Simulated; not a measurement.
# NbH4, PBE with spin-orbit coupling: a self-consistent calculation at fixed positions

Program: an electronic-structure code (development build), plane waves with its own PAW datasets. The cell is a crystal's, with a point defect. It was generated, and needn't be a real material.

## Input

Lengths are in Å, energies in eV and positions fractional. Keys for the starting density, mixing and convergence are left out.

```yaml
crystal:
  lattice:
    - [-2.261527, 4.518963, 2.28529]
    - [2.260005, 0.006909, 2.269949]
    - [2.267615, 2.262875, -0.0007]
  atoms:
    - { symbol: Nb, position: [0.019639, 0.973635, 0.006777], spin: 1, spin_axis: [0.70785, 0.70637, -0.00022] }
    - { symbol: H, position: [0.128118, 0.392325, 0.257271] }
    - { symbol: H, position: [0.619829, 0.882246, 0.276758] }
    - { symbol: H, position: [0.390845, 0.149115, 0.770882] }
    - { symbol: H, position: [0.88683, 0.625891, 0.794781] }
kpoints:
  mp_grid: { grid: [4, 7, 7], shift: [0.0, 0.5, 0.0] }
magnetization:
  noncollinear: true
  spin_orbit: true
scf:
  occupations: { method: fermi_dirac }
hamiltonian:
  pseudopotentials: { kind: paw_fr }
  xc: pbe
basis:
  ecutwfc: 420
```

## Result

- Free energy: -4614.6353 eV per cell, -922.9271 eV per atom (its zero depends on the PAW datasets)
- Energy extrapolated to zero smearing: -4614.6063 eV per cell
- Valence electrons: 17
- k-points at the start of the run: 196
- Spin: spinor wavefunctions, with every site's spin moment under 0.01 μB

Electrons near each atom are the smooth valence density's integral over a sphere (radii in Å: Nb 1.40, H 0.66). The spheres may overlap, only waves up to 11 Å⁻¹ are summed, and the values aren't ionic charges.

| Atom | Electrons |
|---|---|
| Nb 1 | 11.33 |
| H 2 | 0.74 |
| H 3 | 0.52 |
| H 4 | 0.56 |
| H 5 | 0.71 |

Long-wave Fourier components of the smooth valence density, as its integral over the cell times exp(-iG·r), in electrons:

| h k l | d, Å | Re | Im |
|---|---|---|---|
| 1 0 0 | 5.239 | 9.95 | -1.27 |
| 0 1 0 | 2.734 | 5.76 | 0.95 |
| 0 1 1 | 2.732 | 5.86 | 0.76 |
| 1 0 1 | 2.728 | 5.96 | -0.99 |
| 2 0 0 | 2.620 | 5.74 | -1.40 |
| 0 0 1 | 2.620 | 5.84 | -0.26 |
| 1 1 1 | 2.619 | 5.45 | 0.01 |
| 1 -1 0 | 2.608 | 5.31 | -1.60 |
| 1 1 0 | 2.274 | 2.65 | 0.49 |
| 1 -1 -1 | 2.264 | 2.52 | -1.57 |
| 2 0 1 | 2.259 | 2.50 | -0.83 |
| 1 0 -1 | 2.086 | 4.12 | -0.30 |
| 2 1 1 | 2.083 | 3.95 | -0.48 |
| 2 -1 0 | 2.071 | 3.58 | -1.60 |

This state isn't known to be the ground state.
